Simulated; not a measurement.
# Cu2Er, PBE: a self-consistent calculation at fixed positions

Program: an electronic-structure code (development build), plane waves with its own PAW datasets. The cell is a known structure type with other elements put in, at an estimated volume. It was generated, and needn't be a real material.

## Input

Lengths are in Å, energies in eV and positions fractional. Keys for the starting density, mixing and convergence are left out.

```yaml
crystal:
  lattice:
    - [0.0, 3.94794746, 0.0]
    - [3.94794746, 0.0, 0.0]
    - [1.97397323, 1.97397323, -4.82990441]
  atoms:
    - { symbol: Cu, position: [0.75, 0.25, 0.5], spin: 1.0 }
    - { symbol: Cu, position: [0.25, 0.75, 0.5], spin: 1.0 }
    - { symbol: Er, position: [0.0, 0.0, 0.0], spin: 3.0 }
kpoints:
  mp_grid: { grid: [5, 5, 4], shift: [0.0, 0.0, 0.0] }
magnetization:
  spin_polarized: true
scf:
  occupations: { method: cold, width: 0.1375 }
hamiltonian:
  pseudopotentials: { kind: paw }
  xc: pbe
basis:
  ecutwfc: 420
```

## Result

- Free energy: -25336.8731 eV per cell, -8445.6244 eV per atom (its zero depends on the PAW datasets)
- Energy extrapolated to zero smearing: -25336.8583 eV per cell
- Valence electrons: 60
- k-points at the start of the run: 33
- Spin: collinear
- Total spin moment of the cell: about 2.5 μB

Electrons near each atom are the smooth valence density's integral over a sphere (radii in Å: Cu 1.40, Er 1.40). The spheres may overlap, only waves up to 11 Å⁻¹ are summed, and the values aren't ionic charges. The spin moments are the program's own, from other spheres that don't overlap.

| Atom | Electrons | Spin moment, μB |
|---|---|---|
| Cu 1 | 18.19 | 0.00 |
| Cu 2 | 18.19 | 0.00 |
| Er 3 | 19.83 | 2.48 |

Long-wave Fourier components of the smooth valence density, as the integral over the cell of the density times exp(-iG·r), in electrons:

| h k l | d, Å | Re | Im |
|---|---|---|---|
| 0 0 1 | 4.830 | -15.9 | 0.00 |
| 0 1 0 | 3.655 | 16.1 | 0.00 |
| 0 1 1 | 3.655 | 16.1 | 0.00 |
| 1 0 0 | 3.655 | 16.1 | 0.00 |
| 1 0 1 | 3.655 | 16.1 | 0.00 |
| 1 -1 0 | 2.792 | -14.1 | 0.00 |
| 1 1 1 | 2.792 | -14.1 | 0.00 |
| 0 1 2 | 2.495 | 12.7 | 0.00 |
| 0 1 -1 | 2.495 | 12.7 | 0.00 |
| 1 0 2 | 2.495 | 12.7 | 0.00 |
| 1 0 -1 | 2.495 | 12.7 | 0.00 |
| 1 1 0 | 2.417 | 38.3 | 0.00 |
| 1 1 2 | 2.417 | 38.3 | 0.00 |
| 1 -1 1 | 2.417 | 38.3 | 0.00 |

This state isn't known to be the ground state. An open f shell has many self-consistent states, and a run often ends in a higher one.
